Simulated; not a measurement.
# Gd12Sm4, r2SCAN: a self-consistent calculation at fixed positions

Program: an electronic-structure code (development build), plane waves with its own PAW datasets. The cell is a known structure type with other elements put in, at an estimated volume. It was generated, and needn't be a real material.

## Input

Lengths are in Å, energies in eV and positions fractional. Keys for the starting density, mixing and convergence are left out.

```yaml
crystal:
  lattice:
    - [8.386997, 0.0, 0.0]
    - [0.0, 8.871925, 0.0]
    - [0.0, 0.0, 5.541498]
  atoms:
    - { symbol: Gd, position: [0.0205, 0.25, 0.923] }
    - { symbol: Gd, position: [0.4795, 0.75, 0.423] }
    - { symbol: Gd, position: [0.5205, 0.25, 0.577] }
    - { symbol: Gd, position: [0.9795, 0.75, 0.077] }
    - { symbol: Sm, position: [0.36608, 0.25, 0.06192] }
    - { symbol: Sm, position: [0.13392, 0.75, 0.56192] }
    - { symbol: Sm, position: [0.86608, 0.25, 0.43808] }
    - { symbol: Sm, position: [0.63392, 0.75, 0.93808] }
    - { symbol: Gd, position: [0.165, 0.066, 0.3906] }
    - { symbol: Gd, position: [0.335, 0.934, 0.8906] }
    - { symbol: Gd, position: [0.665, 0.434, 0.1094] }
    - { symbol: Gd, position: [0.835, 0.566, 0.6094] }
    - { symbol: Gd, position: [0.835, 0.934, 0.6094] }
    - { symbol: Gd, position: [0.665, 0.066, 0.1094] }
    - { symbol: Gd, position: [0.335, 0.566, 0.8906] }
    - { symbol: Gd, position: [0.165, 0.434, 0.3906] }
kpoints:
  mp_grid: { grid: [2, 2, 3], shift: [0.5, 0.5, 0.0] }
magnetization:
  spin_polarized: false
scf:
  occupations: { method: fermi_dirac }
hamiltonian:
  pseudopotentials: { kind: paw }
  xc: r2scan
basis:
  ecutwfc: 500
```

## Result

- Free energy: -145063.8775 eV per cell, -9066.4923 eV per atom (its zero depends on the PAW datasets)
- Energy extrapolated to zero smearing: -145063.1868 eV per cell
- Valence electrons: 280
- k-points at the start of the run: 6 (the crystal's symmetry wasn't imposed)
- Spin: not polarised

Electrons near each atom are the smooth valence density's integral over a sphere (radii in Å: Gd 1.40, Sm 1.40). The spheres may overlap, only waves up to 11 Å⁻¹ are summed, and the values aren't ionic charges.

| Atom | Electrons |
|---|---|
| Gd 1 | 16.02 |
| Gd 2 | 16.02 |
| Gd 3 | 16.02 |
| Gd 4 | 16.02 |
| Sm 5 | 14.25 |
| Sm 6 | 14.25 |
| Sm 7 | 14.25 |
| Sm 8 | 14.25 |
| Gd 9 | 16.12 |
| Gd 10 | 16.12 |
| Gd 11 | 16.12 |
| Gd 12 | 16.12 |
| Gd 13 | 16.12 |
| Gd 14 | 16.12 |
| Gd 15 | 16.12 |
| Gd 16 | 16.12 |

Long-wave Fourier components of the smooth valence density, as its integral over the cell times exp(-iG·r), in electrons:

| h k l | d, Å | Re | Im |
|---|---|---|---|
| 0 1 1 | 4.700 | -21.0 | 0.01 |
| 0 1 -1 | 4.700 | 21.0 | -0.01 |
| 1 0 1 | 4.623 | -24.6 | 0.00 |
| 1 0 -1 | 4.623 | -24.6 | 0.00 |
| 0 2 0 | 4.436 | -27.8 | 0.01 |
| 2 0 0 | 4.194 | -4.91 | 0.00 |
| 1 1 1 | 4.100 | -8.75 | 0.01 |
| 1 1 -1 | 4.100 | -8.75 | 0.01 |
| 1 -1 1 | 4.100 | 8.75 | 0.01 |
| 1 -1 -1 | 4.100 | 8.75 | 0.01 |
| 1 2 0 | 3.921 | 0.01 | -0.04 |
| 1 -2 0 | 3.921 | 0.01 | 0.04 |
| 2 1 0 | 3.791 | -6.23 | -0.01 |
| 2 -1 0 | 3.791 | 6.23 | -0.01 |

This state isn't known to be the ground state.
